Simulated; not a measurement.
# O4Na2Pt2, PBE: a self-consistent calculation at fixed positions

Program: an electronic-structure code (development build), plane waves with its own PAW datasets. The cell is a known structure type with other elements put in, at an estimated volume. It was generated, and needn't be a real material.

## Input

Lengths are in Å, energies in eV and positions fractional. Keys for the starting density, mixing and convergence are left out.

```yaml
crystal:
  lattice:
    - [2.867871, 0.0, 0.0]
    - [0.0, 6.357666, 0.0]
    - [0.0, 0.0, 4.799847]
  atoms:
    - { symbol: O, position: [0.25, 0.172, 0.75] }
    - { symbol: O, position: [0.75, 0.828, 0.25] }
    - { symbol: Na, position: [0.25, 0.133, 0.25] }
    - { symbol: Na, position: [0.75, 0.867, 0.75] }
    - { symbol: O, position: [0.25, 0.582, 0.75] }
    - { symbol: O, position: [0.75, 0.418, 0.25] }
    - { symbol: Pt, position: [0.25, 0.6265, 0.25] }
    - { symbol: Pt, position: [0.75, 0.3735, 0.75] }
kpoints:
  mp_grid: { grid: [6, 3, 4], shift: [0.5, 0.0, 0.0] }
magnetization:
  spin_polarized: false
scf:
  occupations: { method: fermi_dirac }
  lower_state_search: "off"
hamiltonian:
  pseudopotentials: { kind: paw }
  xc: pbe
basis:
  ecutwfc: 420
```

## Result

- Free energy: -30283.9270 eV per cell, -3785.4909 eV per atom (its zero depends on the PAW datasets)
- Energy extrapolated to zero smearing: -30283.8797 eV per cell
- Valence electrons: 78
- k-points at the start of the run: 18
- Spin: not polarised

Electrons near each atom are the smooth valence density's integral over a sphere (radii in Å: O 0.95, Na 1.40, Pt 1.40). The spheres may overlap, only waves up to 11 Å⁻¹ are summed, and the values aren't ionic charges.

| Atom | Electrons |
|---|---|
| O 1 | 5.81 |
| O 2 | 5.81 |
| Na 3 | 8.50 |
| Na 4 | 8.50 |
| O 5 | 5.75 |
| O 6 | 5.75 |
| Pt 7 | 17.76 |
| Pt 8 | 17.76 |

Long-wave Fourier components of the smooth valence density, as its integral over the cell times exp(-iG·r), in electrons:

| h k l | d, Å | Re | Im |
|---|---|---|---|
| 0 1 0 | 6.358 | -15.6 | 0.00 |
| 0 1 1 | 3.831 | 11.6 | 0.00 |
| 0 1 -1 | 3.831 | -11.6 | 0.00 |
| 0 2 0 | 3.179 | -2.30 | 0.00 |
| 0 2 1 | 2.650 | -17.7 | 0.00 |
| 0 2 -1 | 2.650 | 17.7 | 0.00 |
| 1 1 0 | 2.614 | 1.00 | 0.00 |
| 1 -1 0 | 2.614 | -1.00 | 0.00 |
| 1 0 1 | 2.462 | -14.4 | 0.00 |
| 1 0 -1 | 2.462 | 14.4 | 0.00 |
| 0 0 2 | 2.400 | -43.3 | 0.00 |
| 1 1 1 | 2.296 | 0.67 | 0.00 |
| 1 1 -1 | 2.296 | -0.67 | 0.00 |
| 1 -1 1 | 2.296 | 0.67 | 0.00 |

This state isn't known to be the ground state.
